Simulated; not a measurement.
# Lu4Zn4, PBE: a self-consistent calculation at fixed positions

Program: an electronic-structure code (development build), plane waves with its own PAW datasets. The cell is strained, with displaced atoms. It was generated, and needn't be a real material.

## Input

Lengths are in Å, energies in eV and positions fractional. Keys for the starting density, mixing and convergence are left out.

```yaml
crystal:
  lattice:
    - [3.534361, 0.008801, -3.520769]
    - [0.004686, 7.041592, -0.012917]
    - [3.531898, -0.004116, 3.518306]
  atoms:
    - { symbol: Lu, position: [0.010165, 0.02237, 0.014952] }
    - { symbol: Lu, position: [0.001437, 0.487473, 0.995606] }
    - { symbol: Lu, position: [0.511906, 0.000461, 0.491415] }
    - { symbol: Lu, position: [0.493256, 0.508312, 0.502527] }
    - { symbol: Zn, position: [0.997477, 0.267326, 0.492593] }
    - { symbol: Zn, position: [0.998908, 0.752177, 0.509799] }
    - { symbol: Zn, position: [0.512459, 0.256287, 0.986583] }
    - { symbol: Zn, position: [0.486957, 0.743517, 0.990798] }
kpoints:
  mp_grid: { grid: [4, 3, 4], shift: [0.0, 0.5, 0.5] }
magnetization:
  spin_polarized: false
scf:
  occupations: { method: fermi_dirac }
  lower_state_search: "off"
hamiltonian:
  pseudopotentials: { kind: paw }
  xc: pbe
basis:
  ecutwfc: 420
```

## Result

- Free energy: -72208.4154 eV per cell, -9026.0519 eV per atom (its zero depends on the PAW datasets)
- Energy extrapolated to zero smearing: -72208.3155 eV per cell
- Valence electrons: 148
- k-points at the start of the run: 24
- Spin: not polarised

Electrons near each atom are the smooth valence density's integral over a sphere (radii in Å: Lu 1.40, Zn 1.40). The spheres may overlap, only waves up to 11 Å⁻¹ are summed, and the values aren't ionic charges.

| Atom | Electrons |
|---|---|
| Lu 1 | 22.83 |
| Lu 2 | 22.86 |
| Lu 3 | 22.83 |
| Lu 4 | 22.85 |
| Zn 5 | 11.32 |
| Zn 6 | 11.26 |
| Zn 7 | 11.32 |
| Zn 8 | 11.25 |

Long-wave Fourier components of the smooth valence density, as its integral over the cell times exp(-iG·r), in electrons:

| h k l | d, Å | Re | Im |
|---|---|---|---|
| 0 1 0 | 7.042 | -2.09 | -3.83 |
| 1 0 0 | 4.989 | 0.11 | -0.67 |
| 0 0 1 | 4.985 | -0.08 | -0.58 |
| 1 1 0 | 4.077 | 1.19 | -4.05 |
| 0 1 -1 | 4.072 | 0.97 | -1.58 |
| 0 1 1 | 4.066 | -1.11 | -9.17 |
| 1 -1 0 | 4.064 | -1.81 | 6.53 |
| 1 0 1 | 3.533 | 37.8 | -3.91 |
| 0 2 0 | 3.521 | 37.0 | -2.08 |
| 1 0 -1 | 3.519 | 37.8 | -0.50 |
| 1 1 1 | 3.160 | 0.95 | -6.72 |
| 1 -1 1 | 3.156 | 1.44 | -0.86 |
| 1 1 -1 | 3.153 | 3.75 | -5.34 |
| 1 -1 -1 | 3.144 | -1.16 | 0.92 |

This state isn't known to be the ground state.
